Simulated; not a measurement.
# Nd4Au4, a composed functional: a self-consistent calculation at fixed positions

Program: an electronic-structure code (development build), plane waves with its own PAW datasets. The cell is a known structure type with other elements put in, at an estimated volume. It was generated, and needn't be a real material.

## Input

Lengths are in Å, energies in eV and positions fractional. Keys for the starting density, mixing and convergence are left out.

```yaml
crystal:
  lattice:
    - [8.00780643, 0.0, 0.0]
    - [0.0, 4.73961059, 0.0]
    - [0.0, 0.0, 6.14479726]
  atoms:
    - { symbol: Nd, position: [0.18376, 0.25, 0.63762] }
    - { symbol: Nd, position: [0.31624, 0.75, 0.13762] }
    - { symbol: Nd, position: [0.68376, 0.25, 0.86238] }
    - { symbol: Nd, position: [0.81624, 0.75, 0.36238] }
    - { symbol: Au, position: [0.03735, 0.25, 0.13383] }
    - { symbol: Au, position: [0.46265, 0.75, 0.63383] }
    - { symbol: Au, position: [0.53735, 0.25, 0.36617] }
    - { symbol: Au, position: [0.96265, 0.75, 0.86617] }
kpoints:
  mp_grid: { grid: [3, 4, 3], shift: [0.0, 0.5, 0.0] }
magnetization:
  spin_polarized: false
scf:
  occupations: { method: fermi_dirac, width: 0.0219 }
  lower_state_search: "off"
hamiltonian:
  pseudopotentials: { kind: paw }
  xc: { exchange: { pbe: 0.23, rpbe: 0.77 }, correlation: pbe }
basis:
  ecutwfc: 420
```

## Result

- Free energy: -81993.8358 eV per cell, -10249.2295 eV per atom (its zero depends on the PAW datasets)
- Energy extrapolated to zero smearing: -81993.7392 eV per cell
- Valence electrons: 132
- k-points at the start of the run: 8
- Spin: not polarised

Electrons near each atom are the smooth valence density's integral over a sphere (radii in Å: Nd 1.40, Au 1.40). The spheres may overlap, only waves up to 11 Å⁻¹ are summed, and the values aren't ionic charges.

| Atom | Electrons |
|---|---|
| Nd 1 | 11.43 |
| Nd 2 | 11.43 |
| Nd 3 | 11.43 |
| Nd 4 | 11.43 |
| Au 5 | 17.82 |
| Au 6 | 17.82 |
| Au 7 | 17.82 |
| Au 8 | 17.82 |

Long-wave Fourier components of the smooth valence density, as its integral over the cell times exp(-iG·r), in electrons:

| h k l | d, Å | Re | Im |
|---|---|---|---|
| 1 0 1 | 4.875 | 30.2 | 0.00 |
| 1 0 -1 | 4.875 | 30.2 | 0.00 |
| 2 0 0 | 4.004 | 27.7 | 0.00 |
| 0 1 1 | 3.753 | -16.2 | 0.00 |
| 0 1 -1 | 3.753 | 16.2 | 0.00 |
| 1 1 1 | 3.398 | 9.80 | 0.00 |
| 1 1 -1 | 3.398 | 9.80 | 0.00 |
| 1 -1 1 | 3.398 | -9.80 | 0.00 |
| 1 -1 -1 | 3.398 | -9.80 | 0.00 |
| 2 0 1 | 3.355 | -0.62 | 0.00 |
| 2 0 -1 | 3.355 | 0.62 | 0.00 |
| 0 0 2 | 3.072 | -9.80 | 0.00 |
| 2 1 0 | 3.059 | -41.3 | 0.00 |
| 2 -1 0 | 3.059 | 41.3 | 0.00 |

A later search on this cell and these settings reached a state 5.1 meV per atom lower, so the state above isn't the ground state.
